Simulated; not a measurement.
# CrF6Rb2Na, PBEsol +U: a self-consistent calculation at fixed positions

Program: an electronic-structure code (development build), plane waves with its own PAW datasets. The cell is a known structure type with other elements put in, at an estimated volume. It was generated, and needn't be a real material.

## Input

Lengths are in Å, energies in eV and positions fractional. Keys for the starting density, mixing and convergence are left out.

```yaml
crystal:
  lattice:
    - [0.0, 4.180389, 4.180389]
    - [4.180389, 0.0, 4.180389]
    - [4.180389, 4.180389, 0.0]
  atoms:
    - { symbol: Cr, position: [0.0, 0.0, 0.0], spin: 3.0 }
    - { symbol: F, position: [0.7716, 0.2284, 0.2284] }
    - { symbol: F, position: [0.2284, 0.7716, 0.2284] }
    - { symbol: F, position: [0.2284, 0.7716, 0.7716] }
    - { symbol: F, position: [0.7716, 0.2284, 0.7716] }
    - { symbol: F, position: [0.2284, 0.2284, 0.7716] }
    - { symbol: F, position: [0.7716, 0.7716, 0.2284] }
    - { symbol: Rb, position: [0.25, 0.25, 0.25] }
    - { symbol: Rb, position: [0.75, 0.75, 0.75] }
    - { symbol: Na, position: [0.5, 0.5, 0.5] }
kpoints:
  mp_grid: { grid: [4, 4, 4], shift: [0.0, 0.0, 0.0] }
magnetization:
  spin_polarized: true
scf:
  occupations: { method: tetrahedron }
hamiltonian:
  pseudopotentials: { kind: paw }
  xc: pbesol
  hubbard:
    projectors: all-electron-ortho-atomic
    sites:
      - { species: Cr, l: d, u_eff: 2.69 }
      - { species: F, l: p, u_eff: 0.0 }
    v: [{ species: [Cr, F], l: [d, p], v: 1.6, r_cut: 2.292 }]
basis:
  ecutwfc: 420
```

## Result

- Free energy: -16073.1258 eV per cell, -1607.3126 eV per atom (its zero depends on the PAW datasets)
- Valence electrons: 83
- k-points at the start of the run: 8
- Spin: collinear
- Total spin moment of the cell: about 3.0 μB

Electrons near each atom are the smooth valence density's integral over a sphere (radii in Å: Cr 1.40, F 0.96, Rb 1.40, Na 1.40). The spheres may overlap, only waves up to 11 Å⁻¹ are summed, and the values aren't ionic charges. The spin moments are the program's own, from other spheres that don't overlap.

| Atom | Electrons | Spin moment, μB |
|---|---|---|
| Cr 1 | 14.43 | 2.32 |
| F 2 | 6.72 | 0.02 |
| F 3 | 6.72 | 0.02 |
| F 4 | 6.72 | 0.02 |
| F 5 | 6.72 | 0.02 |
| F 6 | 6.72 | 0.02 |
| F 7 | 6.72 | 0.02 |
| Rb 8 | 7.47 | 0.00 |
| Rb 9 | 7.47 | 0.00 |
| Na 10 | 8.46 | 0.00 |

Long-wave Fourier components of the smooth valence density, as its integral over the cell times exp(-iG·r), in electrons:

| h k l | d, Å | Re | Im |
|---|---|---|---|
| 0 0 1 | 4.827 | 9.03 | 0.00 |
| 0 1 0 | 4.827 | 9.03 | 0.00 |
| 1 0 0 | 4.827 | 9.03 | 0.00 |
| 1 1 1 | 4.827 | 9.03 | 0.00 |
| 0 1 1 | 4.180 | 19.7 | 0.00 |
| 1 0 1 | 4.180 | 19.7 | 0.00 |
| 1 1 0 | 4.180 | 19.7 | 0.00 |
| 0 1 -1 | 2.956 | 13.8 | 0.00 |
| 1 0 -1 | 2.956 | 13.8 | 0.00 |
| 1 1 2 | 2.956 | 13.8 | 0.00 |
| 1 2 1 | 2.956 | 13.8 | 0.00 |
| 1 -1 0 | 2.956 | 13.8 | 0.00 |
| 2 1 1 | 2.956 | 13.8 | 0.00 |
| 0 1 2 | 2.521 | 0.79 | 0.00 |

This state isn't known to be the ground state.
